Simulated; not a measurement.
# Dy2Au, HSE06: a self-consistent calculation at fixed positions

Program: an electronic-structure code (development build), plane waves with its own PAW datasets. The cell is a known structure type with other elements put in, at an estimated volume. It was generated, and needn't be a real material.

## Input

Lengths are in Å, energies in eV and positions fractional. Keys for the starting density, mixing and convergence are left out.

```yaml
crystal:
  lattice:
    - [0.0, 3.30242713, 3.30242713]
    - [3.30242713, 0.0, 3.30242713]
    - [3.30242713, 3.30242713, 0.0]
  atoms:
    - { symbol: Dy, position: [0.25, 0.25, 0.25], spin: 5.0 }
    - { symbol: Dy, position: [0.75, 0.75, 0.75], spin: 5.0 }
    - { symbol: Au, position: [0.0, 0.0, 0.0] }
kpoints:
  mp_grid: { grid: [5, 5, 5], shift: [0, 0, 0] }
magnetization:
  spin_polarized: true
scf:
  occupations: { method: fermi_dirac }
hamiltonian:
  pseudopotentials: { kind: paw }
  xc: hse06
basis:
  ecutwfc: 420
```

## Result

- Free energy: -34365.5771 eV per cell, -11455.1924 eV per atom (its zero depends on the PAW datasets)
- Energy extrapolated to zero smearing: -34365.5465 eV per cell
- Valence electrons: 59
- k-points at the start of the run: 10
- Spin: collinear
- Total spin moment of the cell: about 10.7 μB

Electrons near each atom are the smooth valence density's integral over a sphere (radii in Å: Dy 1.40, Au 1.40). The spheres may overlap, only waves up to 11 Å⁻¹ are summed, and the values aren't ionic charges. The spin moments are the program's own, from other spheres that don't overlap.

| Atom | Electrons | Spin moment, μB |
|---|---|---|
| Dy 1 | 17.85 | 5.11 |
| Dy 2 | 17.85 | 5.11 |
| Au 3 | 18.25 | 0.04 |

Long-wave Fourier components of the smooth valence density, as its integral over the cell times exp(-iG·r), in electrons:

| h k l | d, Å | Re | Im |
|---|---|---|---|
| 0 0 1 | 3.813 | 14.0 | 0.00 |
| 0 1 0 | 3.813 | 14.0 | 0.00 |
| 1 0 0 | 3.813 | 14.0 | 0.00 |
| 1 1 1 | 3.813 | 14.0 | 0.00 |
| 0 1 1 | 3.302 | -13.9 | 0.00 |
| 1 0 1 | 3.302 | -13.9 | 0.00 |
| 1 1 0 | 3.302 | -13.9 | 0.00 |
| 0 1 -1 | 2.335 | 29.0 | 0.00 |
| 1 0 -1 | 2.335 | 29.0 | 0.00 |
| 1 1 2 | 2.335 | 29.0 | 0.00 |
| 1 2 1 | 2.335 | 29.0 | 0.00 |
| 1 -1 0 | 2.335 | 29.0 | 0.00 |
| 2 1 1 | 2.335 | 29.0 | 0.00 |
| 0 1 2 | 1.991 | 6.80 | 0.01 |

This state isn't known to be the ground state. A hybrid can settle in a wrong state on a partly filled d or f shell, so these values are doubtful.
